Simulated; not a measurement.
# La4Pb2Zn10, PBE: a self-consistent calculation at fixed positions

Program: an electronic-structure code (development build), plane waves with its own PAW datasets. The cell is a slab in vacuum. It was generated, and needn't be a real material.

## Input

Lengths are in Å, energies in eV and positions fractional. Keys for the starting density, mixing and convergence are left out.

```yaml
crystal:
  lattice:
    - [9.475448, 0.0, 0.0]
    - [-0.118139, -8.901903, 0.0]
    - [0.0, 0.0, 20.73155618]
  atoms:
    - { symbol: La, position: [0.747346, 0.496442, 0.54373585] }
    - { symbol: La, position: [0.2529, 0.595952, 0.41898269] }
    - { symbol: La, position: [0.994568, 0.117389, 0.58999701] }
    - { symbol: La, position: [0.498075, 0.126758, 0.58503209] }
    - { symbol: Pb, position: [0.745145, 0.158629, 0.46817538] }
    - { symbol: Pb, position: [0.254251, 0.947754, 0.48856412] }
    - { symbol: Zn, position: [0.882398, 0.642364, 0.41000299] }
    - { symbol: Zn, position: [0.386799, 0.464872, 0.54745697] }
    - { symbol: Zn, position: [0.103868, 0.467093, 0.53985247] }
    - { symbol: Zn, position: [0.617909, 0.641851, 0.41128278] }
    - { symbol: Zn, position: [0.985095, 0.360843, 0.44533619] }
    - { symbol: Zn, position: [0.493093, 0.760865, 0.51050632] }
    - { symbol: Zn, position: [0.014212, 0.760034, 0.51844562] }
    - { symbol: Zn, position: [0.510998, 0.347775, 0.44991431] }
    - { symbol: Zn, position: [0.741669, 0.853445, 0.50489179] }
    - { symbol: Zn, position: [0.256606, 0.24833, 0.45249961] }
kpoints:
  mp_grid: { grid: [2, 2, 1], shift: [0.5, 0.5, 0.0] }
magnetization:
  spin_polarized: false
scf:
  occupations: { method: fermi_dirac }
  lower_state_search: "off"
hamiltonian:
  pseudopotentials: { kind: paw }
  xc: pbe
efield:
  axis: 3
  dipole_correction: true
  amplitude: 0.094
basis:
  ecutwfc: 420
```

## Result

- Free energy: -81998.5531 eV per cell, -5124.9096 eV per atom (its zero depends on the PAW datasets)
- Energy extrapolated to zero smearing: -81998.2467 eV per cell
- Valence electrons: 192
- k-points at the start of the run: 2
- Spin: not polarised

Electrons near each atom are the smooth valence density's integral over a sphere (radii in Å: La 1.40, Pb 1.40, Zn 1.40). The spheres may overlap, only waves up to 11 Å⁻¹ are summed, and the values aren't ionic charges.

| Atom | Electrons |
|---|---|
| La 1 | 8.14 |
| La 2 | 8.17 |
| La 3 | 8.11 |
| La 4 | 8.13 |
| Pb 5 | 12.07 |
| Pb 6 | 12.07 |
| Zn 7 | 11.04 |
| Zn 8 | 11.12 |
| Zn 9 | 11.17 |
| Zn 10 | 11.08 |
| Zn 11 | 11.12 |
| Zn 12 | 11.15 |
| Zn 13 | 11.05 |
| Zn 14 | 11.16 |
| Zn 15 | 11.12 |
| Zn 16 | 11.10 |

Long-wave Fourier components of the smooth valence density, as its integral over the cell times exp(-iG·r), in electrons:

| h k l | d, Å | Re | Im |
|---|---|---|---|
| 0 0 1 | 20.732 | -178 | -9.90 |
| 0 0 2 | 10.366 | 140 | 17.3 |
| 1 0 0 | 9.475 | -1.81 | 1.62 |
| 0 1 0 | 8.902 | -26.7 | 0.60 |
| 1 0 1 | 8.617 | 5.63 | -0.31 |
| 1 0 -1 | 8.617 | -1.70 | -1.09 |
| 0 1 1 | 8.180 | 30.0 | 10.9 |
| 0 1 -1 | 8.180 | 17.0 | -12.9 |
| 1 0 2 | 6.993 | -8.54 | -2.32 |
| 1 0 -2 | 6.993 | 3.95 | -0.84 |
| 0 0 3 | 6.910 | -91.6 | -20.2 |
| 0 1 2 | 6.753 | -22.5 | -15.8 |
| 0 1 -2 | 6.753 | -6.87 | 20.4 |
| 1 -1 0 | 6.531 | 10.7 | 2.30 |

This state isn't known to be the ground state.
